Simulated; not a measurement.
# Ge8Mo4, a composed functional: a self-consistent calculation at fixed positions

Program: an electronic-structure code (development build), plane waves with its own PAW datasets. The cell is strained, with displaced atoms. It was generated, and needn't be a real material.

## Input

Lengths are in Å, energies in eV and positions fractional. Keys for the starting density, mixing and convergence are left out.

```yaml
crystal:
  lattice:
    - [6.277414, 0.006862, -0.035276]
    - [0.003733, 3.422078, 0.012653]
    - [-0.047728, 0.031466, 8.504272]
  atoms:
    - { symbol: Ge, position: [0.863565, 0.243984, 0.050301] }
    - { symbol: Ge, position: [0.627065, 0.753985, 0.529083] }
    - { symbol: Ge, position: [0.343153, 0.249935, 0.457742] }
    - { symbol: Ge, position: [0.119664, 0.770524, 0.959554] }
    - { symbol: Mo, position: [0.245563, 0.207987, 0.180989] }
    - { symbol: Mo, position: [0.233483, 0.763292, 0.677243] }
    - { symbol: Mo, position: [0.757545, 0.270538, 0.310483] }
    - { symbol: Mo, position: [0.735243, 0.764533, 0.828537] }
    - { symbol: Ge, position: [0.917195, 0.260789, 0.618013] }
    - { symbol: Ge, position: [0.563817, 0.746006, 0.147251] }
    - { symbol: Ge, position: [0.444091, 0.264013, 0.884742] }
    - { symbol: Ge, position: [0.060432, 0.720898, 0.375775] }
kpoints:
  mp_grid: { grid: [3, 5, 2], shift: [0.0, 0.0, 0.5] }
magnetization:
  spin_polarized: false
scf:
  occupations: { method: fermi_dirac }
  lower_state_search: "off"
hamiltonian:
  pseudopotentials: { kind: paw }
  xc: { exchange: b88, correlation: lda }
basis:
  ecutwfc: 420
```

## Result

- Free energy: -54794.7907 eV per cell, -4566.2326 eV per atom (its zero depends on the PAW datasets)
- Energy extrapolated to zero smearing: -54794.7594 eV per cell
- Valence electrons: 168
- k-points at the start of the run: 15
- Spin: not polarised

Electrons near each atom are the smooth valence density's integral over a sphere (radii in Å: Ge 1.40, Mo 1.40). The spheres may overlap, only waves up to 11 Å⁻¹ are summed, and the values aren't ionic charges.

| Atom | Electrons |
|---|---|
| Ge 1 | 13.62 |
| Ge 2 | 13.39 |
| Ge 3 | 13.49 |
| Ge 4 | 13.45 |
| Mo 5 | 12.96 |
| Mo 6 | 12.80 |
| Mo 7 | 13.09 |
| Mo 8 | 12.89 |
| Ge 9 | 13.29 |
| Ge 10 | 13.35 |
| Ge 11 | 13.20 |
| Ge 12 | 13.40 |

Long-wave Fourier components of the smooth valence density, as its integral over the cell times exp(-iG·r), in electrons:

| h k l | d, Å | Re | Im |
|---|---|---|---|
| 0 0 1 | 8.504 | -0.61 | -4.77 |
| 1 0 0 | 6.277 | 1.95 | 1.62 |
| 1 0 -1 | 5.078 | -1.63 | 1.87 |
| 1 0 1 | 5.023 | -0.78 | 1.60 |
| 0 0 2 | 4.252 | 12.9 | 0.59 |
| 1 0 -2 | 3.539 | -2.10 | 0.07 |
| 1 0 2 | 3.502 | 6.53 | -3.54 |
| 0 1 0 | 3.422 | 0.95 | 0.07 |
| 0 1 1 | 3.183 | -7.54 | -0.19 |
| 0 1 -1 | 3.167 | 14.9 | -2.20 |
| 2 0 0 | 3.139 | -10.4 | -2.73 |
| 1 1 0 | 3.007 | 0.11 | -3.53 |
| 1 -1 0 | 3.002 | -0.54 | -2.30 |
| 2 0 -1 | 2.955 | 11.0 | -0.84 |

This state isn't known to be the ground state.
